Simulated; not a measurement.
# Se4SnCoCu2, r2SCAN: a self-consistent calculation at fixed positions

Program: an electronic-structure code (development build), plane waves with its own PAW datasets. The cell is a known structure type with other elements put in, at an estimated volume. It was generated, and needn't be a real material.

## Input

Lengths are in Å, energies in eV and positions fractional. Keys for the starting density, mixing and convergence are left out.

```yaml
crystal:
  lattice:
    - [0.0, 5.65291, 0.0]
    - [5.65291, 0.0, 0.0]
    - [2.826455, 2.826455, -5.525243]
  atoms:
    - { symbol: Se, position: [0.39975, 0.39975, 0.7247] }
    - { symbol: Se, position: [0.60025, 0.12445, 0.2753] }
    - { symbol: Se, position: [0.87555, 0.87555, 0.7247] }
    - { symbol: Se, position: [0.12445, 0.60025, 0.2753] }
    - { symbol: Sn, position: [0.5, 0.5, 0.0] }
    - { symbol: Co, position: [0.0, 0.0, 0.0] }
    - { symbol: Cu, position: [0.75, 0.25, 0.5] }
    - { symbol: Cu, position: [0.25, 0.75, 0.5] }
kpoints:
  mp_grid: { grid: [4, 4, 3], shift: [0.0, 0.0, 0.0] }
magnetization:
  spin_polarized: false
scf:
  occupations: { method: fermi_dirac }
  lower_state_search: "off"
hamiltonian:
  pseudopotentials: { kind: paw }
  xc: r2scan
basis:
  ecutwfc: 500
```

## Result

- Free energy: -46345.3190 eV per cell, -5793.1649 eV per atom (its zero depends on the PAW datasets)
- Energy extrapolated to zero smearing: -46345.1711 eV per cell
- Valence electrons: 133
- k-points at the start of the run: 17
- Spin: not polarised

Electrons near each atom are the smooth valence density's integral over a sphere (radii in Å: Se 1.40, Sn 1.40, Co 1.39, Cu 1.40). The spheres may overlap, only waves up to 11 Å⁻¹ are summed, and the values aren't ionic charges.

| Atom | Electrons |
|---|---|
| Se 1 | 15.24 |
| Se 2 | 15.24 |
| Se 3 | 15.24 |
| Se 4 | 15.24 |
| Sn 5 | 12.49 |
| Co 6 | 16.13 |
| Cu 7 | 18.71 |
| Cu 8 | 18.71 |

Long-wave Fourier components of the smooth valence density, as its integral over the cell times exp(-iG·r), in electrons:

| h k l | d, Å | Re | Im |
|---|---|---|---|
| 0 0 1 | 5.525 | -16.8 | 0.00 |
| 0 1 0 | 5.033 | 1.29 | 0.00 |
| 0 1 1 | 5.033 | 1.29 | 0.00 |
| 1 0 0 | 5.033 | 1.29 | 0.00 |
| 1 0 1 | 5.033 | 1.29 | 0.00 |
| 1 1 1 | 3.997 | -8.10 | 0.00 |
| 1 -1 0 | 3.997 | -8.10 | 0.00 |
| 1 1 0 | 3.239 | 51.7 | 44.9 |
| 1 -1 1 | 3.239 | 51.7 | 44.9 |
| 1 -1 -1 | 3.239 | 51.7 | -44.9 |
| 1 1 2 | 3.239 | 51.7 | -44.9 |
| 0 1 2 | 3.086 | 7.39 | 0.00 |
| 0 1 -1 | 3.086 | 7.39 | 0.00 |
| 1 0 2 | 3.086 | 7.39 | 0.00 |

This state isn't known to be the ground state.
